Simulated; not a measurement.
# Se6Cr3Ag3, a composed functional: a self-consistent calculation at fixed positions

Program: an electronic-structure code (development build), plane waves with its own PAW datasets. The cell is a slab in vacuum. It was generated, and needn't be a real material.

## Input

Lengths are in Å, energies in eV and positions fractional. Keys for the starting density, mixing and convergence are left out.

```yaml
crystal:
  lattice:
    - [3.741875, 0.0, 0.0]
    - [-1.97901, -7.383532, 0.0]
    - [0.0, 0.0, 25.91304954]
  atoms:
    - { symbol: Se, position: [0.808453, 0.466541, 0.4053103] }
    - { symbol: Se, position: [0.301248, 0.518022, 0.52622596] }
    - { symbol: Se, position: [0.847041, 0.57497, 0.64749167] }
    - { symbol: Cr, position: [0.681301, 0.203845, 0.32802006] }
    - { symbol: Cr, position: [0.196974, 0.257845, 0.45445686] }
    - { symbol: Cr, position: [0.652602, 0.314428, 0.57867932] }
    - { symbol: Ag, position: [0.957441, 0.841363, 0.38860342] }
    - { symbol: Ag, position: [0.480959, 0.903692, 0.52033756] }
    - { symbol: Ag, position: [0.067917, 0.978339, 0.63857765] }
    - { symbol: Se, position: [0.610977, 0.052039, 0.42005822] }
    - { symbol: Se, position: [0.088827, 0.10006, 0.55089213] }
    - { symbol: Se, position: [0.622617, 0.164653, 0.67197994] }
kpoints:
  mp_grid: { grid: [5, 3, 1], shift: [0.0, 0.5, 0.0] }
magnetization:
  spin_polarized: false
scf:
  occupations: { method: fermi_dirac, width: 0.0118 }
  lower_state_search: "off"
hamiltonian:
  pseudopotentials: { kind: paw }
  xc: { exchange: { rpbe: 0.48, rpw86: 0.52 }, correlation: pbe }
efield:
  axis: 3
  dipole_correction: true
basis:
  ecutwfc: 420
```

## Result

- Free energy: -65959.4557 eV per cell, -5496.6213 eV per atom (its zero depends on the PAW datasets)
- Energy extrapolated to zero smearing: -65959.4474 eV per cell
- Valence electrons: 195
- k-points at the start of the run: 8
- Spin: not polarised

Electrons near each atom are the smooth valence density's integral over a sphere (radii in Å: Se 1.40, Cr 1.40, Ag 1.40). The spheres may overlap, only waves up to 11 Å⁻¹ are summed, and the values aren't ionic charges.

| Atom | Electrons |
|---|---|
| Se 1 | 14.86 |
| Se 2 | 14.87 |
| Se 3 | 14.69 |
| Cr 4 | 12.70 |
| Cr 5 | 13.04 |
| Cr 6 | 13.09 |
| Ag 7 | 17.98 |
| Ag 8 | 18.04 |
| Ag 9 | 18.19 |
| Se 10 | 15.19 |
| Se 11 | 15.33 |
| Se 12 | 14.98 |

Long-wave Fourier components of the smooth valence density, as the integral over the cell of the density times exp(-iG·r), in electrons:

| h k l | d, Å | Re | Im |
|---|---|---|---|
| 0 0 1 | 25.913 | -152 | 12.9 |
| 0 0 2 | 12.957 | 57.7 | -12.0 |
| 0 0 3 | 8.638 | 20.8 | -1.87 |
| 0 1 0 | 7.383 | 30.3 | -30.8 |
| 0 1 1 | 7.101 | -20.2 | 23.4 |
| 0 1 -1 | 7.101 | -23.8 | 18.8 |
| 0 0 4 | 6.478 | -40.9 | 13.0 |
| 0 1 2 | 6.415 | 0.36 | -4.53 |
| 0 1 -2 | 6.415 | 8.52 | -0.60 |
| 0 1 3 | 5.612 | 13.3 | -6.16 |
| 0 1 -3 | 5.612 | 2.24 | -4.86 |
| 0 0 5 | 5.183 | 16.2 | -5.83 |
| 0 1 4 | 4.870 | -10.8 | 1.59 |
| 0 1 -4 | 4.870 | -3.49 | -3.48 |

This state isn't known to be the ground state. Spin polarisation was switched off, and a magnetic state may lie much lower.
